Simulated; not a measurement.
# La2In4P4, PBEsol: a self-consistent calculation at fixed positions

Program: an electronic-structure code (development build), plane waves with its own PAW datasets. The cell is a known structure type with other elements put in, at an estimated volume. It was generated, and needn't be a real material.

## Input

Lengths are in Å, energies in eV and positions fractional. Keys for the starting density, mixing and convergence are left out.

```yaml
crystal:
  lattice:
    - [2.041655, 3.53625, 0.0]
    - [-2.041655, 3.53625, 0.0]
    - [0.0, 0.0, 17.763324]
  atoms:
    - { symbol: La, position: [0.0, 0.0, 0.5] }
    - { symbol: La, position: [0.0, 0.0, 0.0] }
    - { symbol: In, position: [0.6667, 0.6666, 0.32753] }
    - { symbol: In, position: [0.3334, 0.3333, 0.82753] }
    - { symbol: In, position: [0.6667, 0.6666, 0.17247] }
    - { symbol: In, position: [0.3333, 0.3333, 0.67247] }
    - { symbol: P, position: [0.3333, 0.3334, 0.39116] }
    - { symbol: P, position: [0.6666, 0.6667, 0.89116] }
    - { symbol: P, position: [0.3333, 0.3334, 0.10884] }
    - { symbol: P, position: [0.6667, 0.6667, 0.60884] }
kpoints:
  mp_grid: { grid: [5, 5, 1], shift: [0.0, 0.0, 0.0] }
magnetization:
  spin_polarized: false
scf:
  occupations: { method: fermi_dirac }
  lower_state_search: "off"
hamiltonian:
  pseudopotentials: { kind: paw }
  xc: pbesol
basis:
  ecutwfc: 420
```

## Result

- Free energy: -37390.4107 eV per cell, -3739.0411 eV per atom (its zero depends on the PAW datasets)
- Energy extrapolated to zero smearing: -37390.3269 eV per cell
- Valence electrons: 94
- k-points at the start of the run: 9
- Spin: not polarised

Electrons near each atom are the smooth valence density's integral over a sphere (radii in Å: La 1.40, In 1.40, P 1.39). The spheres may overlap, only waves up to 11 Å⁻¹ are summed, and the values aren't ionic charges.

| Atom | Electrons |
|---|---|
| La 1 | 8.23 |
| La 2 | 8.23 |
| In 3 | 11.52 |
| In 4 | 11.52 |
| In 5 | 11.52 |
| In 6 | 11.52 |
| P 7 | 4.55 |
| P 8 | 4.55 |
| P 9 | 4.55 |
| P 10 | 4.55 |

Long-wave Fourier components of the smooth valence density, as its integral over the cell times exp(-iG·r), in electrons:

| h k l | d, Å | Re | Im |
|---|---|---|---|
| 0 0 2 | 8.882 | -4.26 | 0.00 |
| 0 0 4 | 4.441 | -12.9 | 0.00 |
| 0 1 0 | 3.536 | -12.0 | 0.00 |
| 1 1 0 | 3.536 | -12.0 | 0.00 |
| 1 0 0 | 3.536 | -12.0 | 0.00 |
| 0 1 1 | 3.468 | 20.7 | 0.01 |
| 0 1 -1 | 3.468 | -20.7 | -0.01 |
| 1 1 1 | 3.468 | -20.7 | 0.00 |
| 1 1 -1 | 3.468 | 20.7 | 0.01 |
| 1 0 1 | 3.468 | 20.7 | 0.00 |
| 1 0 -1 | 3.468 | -20.7 | 0.01 |
| 0 1 2 | 3.285 | 17.5 | 0.00 |
| 0 1 -2 | 3.285 | 17.5 | 0.00 |
| 1 1 2 | 3.285 | 17.5 | 0.01 |

This state isn't known to be the ground state.
